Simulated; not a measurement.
# Er3ZrTe4, RPBE +U: a self-consistent calculation at fixed positions

Program: an electronic-structure code (development build), plane waves with its own PAW datasets. The cell is a crystal's, with a point defect. It was generated, and needn't be a real material.

## Input

Lengths are in Å, energies in eV and positions fractional. Keys for the starting density, mixing and convergence are left out.

```yaml
crystal:
  lattice:
    - [-3.140626, 3.139975, 6.284449]
    - [3.141262, -3.138435, 6.283997]
    - [3.140428, 3.138688, 0.000544]
  atoms:
    - { symbol: Er, position: [0.029699, 0.00399, 0.00272] }
    - { symbol: Zr, position: [0.988026, 0.487084, 0.510323] }
    - { symbol: Er, position: [0.494549, 0.996654, 0.496083] }
    - { symbol: Er, position: [0.514496, 0.521859, 0.993803] }
    - { symbol: Te, position: [0.252941, 0.269532, 0.020285] }
    - { symbol: Te, position: [0.267421, 0.771926, 0.52262] }
    - { symbol: Te, position: [0.779361, 0.21774, 0.564149] }
    - { symbol: Te, position: [0.772732, 0.775427, 0.036521] }
kpoints:
  mp_grid: { grid: [3, 3, 4], shift: [0.5, 0.5, 0.0] }
magnetization:
  spin_polarized: false
scf:
  occupations: { method: fermi_dirac }
hamiltonian:
  pseudopotentials: { kind: paw }
  xc: rpbe
  hubbard:
    projectors: all-electron-ortho-atomic
    sites: [{ species: Er, l: f, u_eff: 2.81 }]
basis:
  ecutwfc: 420
```

## Result

- Free energy: -68444.7742 eV per cell, -8555.5968 eV per atom (its zero depends on the PAW datasets)
- Energy extrapolated to zero smearing: -68444.6978 eV per cell
- Valence electrons: 142
- k-points at the start of the run: 19
- Spin: not polarised

Electrons near each atom are the smooth valence density's integral over a sphere (radii in Å: Er 1.40, Zr 1.40, Te 1.40). The spheres may overlap, only waves up to 11 Å⁻¹ are summed, and the values aren't ionic charges.

| Atom | Electrons |
|---|---|
| Er 1 | 20.09 |
| Zr 2 | 9.77 |
| Er 3 | 20.06 |
| Er 4 | 19.98 |
| Te 5 | 14.23 |
| Te 6 | 14.32 |
| Te 7 | 14.26 |
| Te 8 | 14.22 |

Eigenvalues of the Hubbard occupation matrices (for one spin):

- Er 1 4f: 0.00 0.97 0.98 0.99 1.00 1.00 1.00
- Er 3 4f: 0.00 0.98 0.99 0.99 1.00 1.00 1.00
- Er 4 4f: 0.00 0.98 0.99 0.99 1.00 1.00 1.00

Long-wave Fourier components of the smooth valence density, as its integral over the cell times exp(-iG·r), in electrons:

| h k l | d, Å | Re | Im |
|---|---|---|---|
| 1 0 0 | 7.254 | -7.14 | -2.10 |
| 0 1 0 | 7.253 | 15.4 | 1.91 |
| 1 1 0 | 6.284 | 9.27 | -8.26 |
| 1 -1 0 | 4.441 | 10.0 | 3.60 |
| 0 0 1 | 4.440 | 10.1 | 2.71 |
| 2 1 0 | 3.789 | 3.78 | 0.05 |
| 1 2 0 | 3.789 | -4.06 | 2.77 |
| 0 1 1 | 3.788 | -8.49 | 0.00 |
| 1 0 -1 | 3.787 | 11.5 | -1.22 |
| 1 0 1 | 3.786 | 7.92 | -0.69 |
| 0 1 -1 | 3.786 | -16.1 | 1.87 |
| 2 0 0 | 3.627 | 12.0 | 3.17 |
| 1 1 1 | 3.627 | 14.8 | 12.0 |
| 0 2 0 | 3.627 | 13.5 | 1.41 |

This state isn't known to be the ground state.
